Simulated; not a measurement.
# Ta2CaC2, r2SCAN: a self-consistent calculation at fixed positions

Program: an electronic-structure code (development build), plane waves with its own PAW datasets. The cell is a known structure type with other elements put in, then strained and with its atoms displaced. It was generated, and needn't be a real material.

## Input

Lengths are in Å, energies in eV and positions fractional. Keys for the starting density, mixing and convergence are left out.

```yaml
crystal:
  lattice:
    - [1.798101, 3.238121, -0.009687]
    - [-1.839923, 3.262266, -0.018815]
    - [0.015006, -0.027052, 5.964475]
  atoms:
    - { symbol: Ta, position: [0.315143, 0.368494, 0.669389] }
    - { symbol: Ta, position: [0.734318, 0.543668, 0.381065] }
    - { symbol: Ca, position: [0.027119, 0.967186, 0.006039] }
    - { symbol: C, position: [0.373982, 0.289962, 0.225208] }
    - { symbol: C, position: [0.560313, 0.770752, 0.767789] }
kpoints:
  mp_grid: { grid: [6, 6, 3], shift: [0.0, 0.5, 0.0] }
magnetization:
  spin_polarized: false
scf:
  occupations: { method: methfessel_paxton, width: 0.032 }
  lower_state_search: "off"
hamiltonian:
  pseudopotentials: { kind: paw }
  xc: r2scan
basis:
  ecutwfc: 500
```

## Result

- Free energy: -22211.3599 eV per cell, -4442.2720 eV per atom (its zero depends on the PAW datasets)
- Energy extrapolated to zero smearing: -22211.3599 eV per cell
- Valence electrons: 44
- k-points at the start of the run: 54
- Spin: not polarised

Electrons near each atom are the smooth valence density's integral over a sphere (radii in Å: Ta 1.40, Ca 1.40, C 1.06). The spheres may overlap, only waves up to 11 Å⁻¹ are summed, and the values aren't ionic charges.

| Atom | Electrons |
|---|---|
| Ta 1 | 11.69 |
| Ta 2 | 11.47 |
| Ca 3 | 8.96 |
| C 4 | 3.74 |
| C 5 | 3.96 |

Long-wave Fourier components of the smooth valence density, as its integral over the cell times exp(-iG·r), in electrons:

| h k l | d, Å | Re | Im |
|---|---|---|---|
| 0 0 1 | 5.964 | -3.77 | 1.81 |
| 1 1 0 | 3.250 | -0.77 | -0.37 |
| 0 1 0 | 3.192 | -6.03 | -2.03 |
| 1 0 0 | 3.157 | -1.85 | -1.34 |
| 0 0 2 | 2.982 | -1.88 | 0.24 |
| 1 1 -1 | 2.864 | 12.2 | 3.64 |
| 1 1 1 | 2.843 | 2.06 | 0.33 |
| 0 1 -1 | 2.825 | 11.0 | 1.03 |
| 0 1 1 | 2.804 | 12.3 | 3.09 |
| 1 0 -1 | 2.790 | -0.17 | -0.28 |
| 1 0 1 | 2.790 | 12.8 | -5.24 |
| 1 1 -2 | 2.207 | -1.70 | -2.60 |
| 0 1 -2 | 2.189 | 9.69 | 4.08 |
| 1 1 2 | 2.188 | 14.3 | -1.62 |

This state isn't known to be the ground state.
